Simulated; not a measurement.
# CoO3Ca2, PBE +U: a self-consistent calculation at fixed positions

Program: an electronic-structure code (development build), plane waves with its own PAW datasets. The cell is strained, with displaced atoms. It was generated, and needn't be a real material.

## Input

Lengths are in Å, energies in eV and positions fractional. Keys for the starting density, mixing and convergence are left out.

```yaml
crystal:
  lattice:
    - [2.309313, 2.262183, -0.049883]
    - [2.319371, -2.27285, -0.027453]
    - [1.641923, 0.049434, -10.551841]
  atoms:
    - { symbol: Co, position: [0.741668, 0.650001, 0.498081] }
    - { symbol: O, position: [0.117651, 0.18344, 0.513261] }
    - { symbol: O, position: [0.842264, 0.80148, 0.336193] }
    - { symbol: Ca, position: [0.306116, 0.355625, 0.276898] }
    - { symbol: Ca, position: [0.174125, 0.19906, 0.733009] }
    - { symbol: O, position: [0.753675, 0.703494, 0.672132] }
kpoints:
  mp_grid: { grid: [6, 6, 2], shift: [0.0, 0.0, 0.5] }
magnetization:
  spin_polarized: true
scf:
  occupations: { method: fermi_dirac }
hamiltonian:
  pseudopotentials: { kind: paw }
  xc: pbe
  hubbard:
    projectors: all-electron-ortho-atomic
    sites: [{ species: Co, l: d, u_eff: 6.29 }]
basis:
  ecutwfc: 420
```

## Result

- Free energy: -10462.2300 eV per cell, -1743.7050 eV per atom (its zero depends on the PAW datasets)
- Energy extrapolated to zero smearing: -10462.2001 eV per cell
- Valence electrons: 55
- k-points at the start of the run: 36
- Spin: collinear
- Total spin moment of the cell: about 2.6 μB

Electrons near each atom are the smooth valence density's integral over a sphere (radii in Å: Co 1.39, O 0.95, Ca 1.40). The spheres may overlap, only waves up to 11 Å⁻¹ are summed, and the values aren't ionic charges. The spin moments are the program's own, from other spheres that don't overlap.

| Atom | Electrons | Spin moment, μB |
|---|---|---|
| Co 1 | 17.25 | 2.21 |
| O 2 | 5.62 | -0.02 |
| O 3 | 5.79 | 0.00 |
| Ca 4 | 8.66 | 0.01 |
| Ca 5 | 8.67 | 0.00 |
| O 6 | 5.69 | -0.04 |

Eigenvalues of the Hubbard occupation matrices (spin up; spin down):

- Co 1 3d: 0.90 0.98 0.99 0.99 1.00; 0.07 0.09 0.21 0.98 0.99

Long-wave Fourier components of the smooth valence density, as its integral over the cell times exp(-iG·r), in electrons:

| h k l | d, Å | Re | Im |
|---|---|---|---|
| 0 0 1 | 10.523 | -30.9 | 0.55 |
| 0 0 2 | 5.261 | -0.36 | 0.65 |
| 0 0 3 | 3.507 | -2.77 | -0.60 |
| 0 1 0 | 3.226 | -7.32 | 4.77 |
| 1 0 0 | 3.206 | 6.20 | 7.49 |
| 0 1 1 | 3.187 | 7.24 | -5.86 |
| 1 0 1 | 3.182 | -4.74 | -9.45 |
| 0 1 -1 | 2.991 | 4.45 | -11.8 |
| 1 0 -1 | 2.964 | -3.36 | -14.5 |
| 1 0 2 | 2.907 | 0.98 | 14.9 |
| 0 1 2 | 2.900 | -4.64 | 10.9 |
| 0 0 4 | 2.631 | 20.4 | -1.45 |
| 0 1 -2 | 2.621 | -3.00 | 9.63 |
| 1 0 -2 | 2.596 | 0.37 | 13.3 |

This state isn't known to be the ground state.
